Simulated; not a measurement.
# Pb3Li, a composed functional: a self-consistent calculation at fixed positions

Program: an electronic-structure code (development build), plane waves with its own PAW datasets. The cell is a known structure type with other elements put in, then strained and with its atoms displaced. It was generated, and needn't be a real material.

## Input

Lengths are in Å, energies in eV and positions fractional. Keys for the starting density, mixing and convergence are left out.

```yaml
crystal:
  lattice:
    - [4.551027, -0.12737, -0.03159]
    - [-0.12737, 4.514268, -0.159985]
    - [-0.03159, -0.159985, 4.462313]
  atoms:
    - { symbol: Pb, position: [0.031077, 0.480703, 0.524154] }
    - { symbol: Pb, position: [0.513891, 0.965276, 0.482772] }
    - { symbol: Pb, position: [0.490277, 0.474247, 0.017474] }
    - { symbol: Li, position: [0.003121, 0.05599, 0.978707] }
kpoints:
  mp_grid: { grid: [4, 4, 4], shift: [0.0, 0.5, 0.5] }
magnetization:
  spin_polarized: false
scf:
  occupations: { method: methfessel_paxton, width: 0.0245 }
  lower_state_search: "off"
hamiltonian:
  pseudopotentials: { kind: paw }
  xc: { exchange: r2scan, correlation: pbe }
basis:
  ecutwfc: 500
```

## Result

- Free energy: -35961.9381 eV per cell, -8990.4845 eV per atom (its zero depends on the PAW datasets)
- Energy extrapolated to zero smearing: -35961.9381 eV per cell
- Valence electrons: 45
- k-points at the start of the run: 32
- Spin: not polarised

Electrons near each atom are the smooth valence density's integral over a sphere (radii in Å: Pb 1.40, Li 1.40). The spheres may overlap, only waves up to 11 Å⁻¹ are summed, and the values aren't ionic charges.

| Atom | Electrons |
|---|---|
| Pb 1 | 12.15 |
| Pb 2 | 12.14 |
| Pb 3 | 12.17 |
| Li 4 | 2.62 |

Long-wave Fourier components of the smooth valence density, as its integral over the cell times exp(-iG·r), in electrons:

| h k l | d, Å | Re | Im |
|---|---|---|---|
| 1 0 0 | 4.545 | -8.25 | -1.77 |
| 0 1 0 | 4.500 | -8.21 | -1.47 |
| 0 0 1 | 4.453 | -7.88 | -0.37 |
| 1 -1 0 | 3.293 | -5.70 | 4.84 |
| 0 1 -1 | 3.286 | -6.50 | -1.83 |
| 1 0 -1 | 3.208 | -6.26 | -2.86 |
| 1 0 1 | 3.154 | -5.63 | 3.44 |
| 1 1 0 | 3.111 | -6.25 | 0.57 |
| 0 1 1 | 3.058 | -5.52 | -3.49 |
| 1 -1 1 | 2.700 | 20.5 | -4.91 |
| 1 1 -1 | 2.627 | 20.4 | 1.90 |
| 1 -1 -1 | 2.598 | 20.0 | -3.19 |
| 1 1 1 | 2.480 | 19.1 | 0.36 |
| 2 0 0 | 2.273 | 16.8 | -2.37 |

This state isn't known to be the ground state.
